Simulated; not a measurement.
# Ti2Co4Sn2H2Ge2Ga2Lu2, PBE: a self-consistent calculation at fixed positions

Program: an electronic-structure code (development build), plane waves with its own PAW datasets. The cell is a stack of two films. It was generated, and needn't be a real material.

## Input

Lengths are in Å, energies in eV and positions fractional. Keys for the starting density, mixing and convergence are left out.

```yaml
crystal:
  lattice:
    - [4.156785, 0.017883, 0.008491]
    - [2.093878, 3.564537, 0.003401]
    - [0.034067, -0.003911, 16.640218]
  atoms:
    - { symbol: Ti, position: [0.702376, 0.02465, 0.034725], spin: 1.0 }
    - { symbol: Ti, position: [0.999839, 0.360574, 0.226519], spin: 1.0 }
    - { symbol: Co, position: [0.948839, 0.368612, 0.078545], spin: 3.0 }
    - { symbol: Co, position: [0.357772, 0.687676, 0.290019], spin: 3.0 }
    - { symbol: Sn, position: [0.353251, 0.679603, 0.139255] }
    - { symbol: Sn, position: [0.658735, 0.034327, 0.345711] }
    - { symbol: Co, position: [0.65343, 0.056795, 0.183217], spin: 3.0 }
    - { symbol: Co, position: [0.008104, 0.373221, 0.398697], spin: 3.0 }
    - { symbol: H, position: [0.063155, 0.203284, 0.46748] }
    - { symbol: H, position: [0.049326, 0.171868, 0.74652] }
    - { symbol: Ge, position: [0.757942, 0.855333, 0.604935] }
    - { symbol: Ge, position: [0.709533, 0.839366, 0.866883] }
    - { symbol: Ga, position: [0.073087, 0.164644, 0.648511] }
    - { symbol: Ga, position: [0.08486, 0.184535, 0.930813] }
    - { symbol: Lu, position: [0.371014, 0.515027, 0.476298] }
    - { symbol: Lu, position: [0.39227, 0.502868, 0.754498] }
kpoints:
  mp_grid: { grid: [5, 5, 1], shift: [0.5, 0.5, 0.5] }
magnetization:
  spin_polarized: true
scf:
  occupations: { method: fermi_dirac }
hamiltonian:
  pseudopotentials: { kind: paw }
  xc: pbe
basis:
  ecutwfc: 420
```

## Result

- Free energy: -83206.9821 eV per cell, -5200.4364 eV per atom (its zero depends on the PAW datasets)
- Energy extrapolated to zero smearing: -83206.8686 eV per cell
- Valence electrons: 226
- k-points at the start of the run: 13
- Spin: collinear

Electrons near each atom are the smooth valence density's integral over a sphere (radii in Å: Ti 1.40, Co 1.39, Sn 1.40, H 0.66, Ge 1.40, Ga 1.40, Lu 1.40). The spheres may overlap, only waves up to 11 Å⁻¹ are summed, and the values aren't ionic charges. The spin moments are the program's own, from other spheres that don't overlap.

| Atom | Electrons | Spin moment, μB |
|---|---|---|
| Ti 1 | 11.12 | 0.04 |
| Ti 2 | 11.35 | -0.01 |
| Co 3 | 17.22 | 0.16 |
| Co 4 | 16.99 | 0.56 |
| Sn 5 | 12.94 | 0.01 |
| Sn 6 | 12.74 | 0.00 |
| Co 7 | 17.26 | 0.78 |
| Co 8 | 17.56 | 0.05 |
| H 9 | 0.89 | 0.00 |
| H 10 | 0.68 | 0.00 |
| Ge 11 | 13.08 | 0.00 |
| Ge 12 | 13.05 | 0.00 |
| Ga 13 | 12.41 | 0.00 |
| Ga 14 | 12.10 | 0.00 |
| Lu 15 | 23.11 | 0.00 |
| Lu 16 | 22.80 | 0.00 |

Long-wave Fourier components of the smooth valence density, as its integral over the cell times exp(-iG·r), in electrons:

| h k l | d, Å | Re | Im |
|---|---|---|---|
| 0 0 1 | 16.640 | -4.09 | -29.5 |
| 0 0 2 | 8.320 | -13.6 | -4.22 |
| 0 0 3 | 5.547 | -6.26 | -18.7 |
| 0 0 4 | 4.160 | -9.08 | 10.1 |
| 1 1 0 | 3.602 | 3.85 | 9.04 |
| 1 0 0 | 3.575 | -5.42 | -1.80 |
| 0 1 0 | 3.555 | -19.0 | -12.7 |
| 1 1 1 | 3.523 | -16.5 | -13.1 |
| 1 1 -1 | 3.518 | -5.59 | -14.4 |
| 1 0 1 | 3.498 | 14.6 | 18.9 |
| 1 0 -1 | 3.493 | 3.94 | 21.0 |
| 0 1 -1 | 3.477 | 27.4 | -7.26 |
| 0 1 1 | 3.477 | 17.1 | -5.58 |
| 0 0 5 | 3.328 | -4.68 | -7.49 |

This state isn't known to be the ground state.
